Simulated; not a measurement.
# BeAu, r2SCAN: a self-consistent calculation at fixed positions

Program: an electronic-structure code (development build), plane waves with its own PAW datasets. The cell is a known structure type with other elements put in, then strained and with its atoms displaced. It was generated, and needn't be a real material.

## Input

Lengths are in Å, energies in eV and positions fractional. Keys for the starting density, mixing and convergence are left out.

```yaml
crystal:
  lattice:
    - [3.024371, -0.04417, -0.078021]
    - [-0.04417, 2.971887, -0.041444]
    - [-0.078021, -0.041444, 3.027394]
  atoms:
    - { symbol: Be, position: [0.983446, 0.97795, 0.008782] }
    - { symbol: Au, position: [0.480058, 0.534686, 0.515903] }
kpoints:
  mp_grid: { grid: [6, 6, 6], shift: [0.5, 0.0, 0.5] }
magnetization:
  spin_polarized: false
scf:
  occupations: { method: gaussian, width: 0.2856 }
  lower_state_search: "off"
hamiltonian:
  pseudopotentials: { kind: paw }
  xc: r2scan
basis:
  ecutwfc: 500
```

## Result

- Free energy: -13256.9770 eV per cell, -6628.4885 eV per atom (its zero depends on the PAW datasets)
- Energy extrapolated to zero smearing: -13256.9701 eV per cell
- Valence electrons: 21
- k-points at the start of the run: 108
- Spin: not polarised

Electrons near each atom are the smooth valence density's integral over a sphere (radii in Å: Be 1.31, Au 1.40). The spheres may overlap, only waves up to 11 Å⁻¹ are summed, and the values aren't ionic charges.

| Atom | Electrons |
|---|---|
| Be 1 | 1.79 |
| Au 2 | 17.99 |

Long-wave Fourier components of the smooth valence density, as its integral over the cell times exp(-iG·r), in electrons:

| h k l | d, Å | Re | Im |
|---|---|---|---|
| 0 0 1 | 3.023 | -11.2 | 1.16 |
| 1 0 0 | 3.020 | -11.2 | -1.42 |
| 0 1 0 | 2.970 | -10.9 | 2.62 |
| 1 0 -1 | 2.195 | 8.00 | 1.83 |
| 1 -1 0 | 2.151 | 7.48 | 2.64 |
| 0 1 -1 | 2.150 | 7.88 | -0.91 |
| 0 1 1 | 2.089 | 7.17 | -2.34 |
| 1 1 0 | 2.086 | 7.50 | -0.68 |
| 1 0 1 | 2.083 | 7.50 | 0.19 |
| 1 -1 -1 | 1.766 | -5.09 | -2.41 |
| 1 1 -1 | 1.764 | -5.61 | -0.04 |
| 1 -1 1 | 1.739 | -5.30 | -1.30 |
| 1 1 1 | 1.674 | -4.96 | 0.94 |
| 0 0 2 | 1.512 | 3.72 | -0.76 |

This state isn't known to be the ground state.
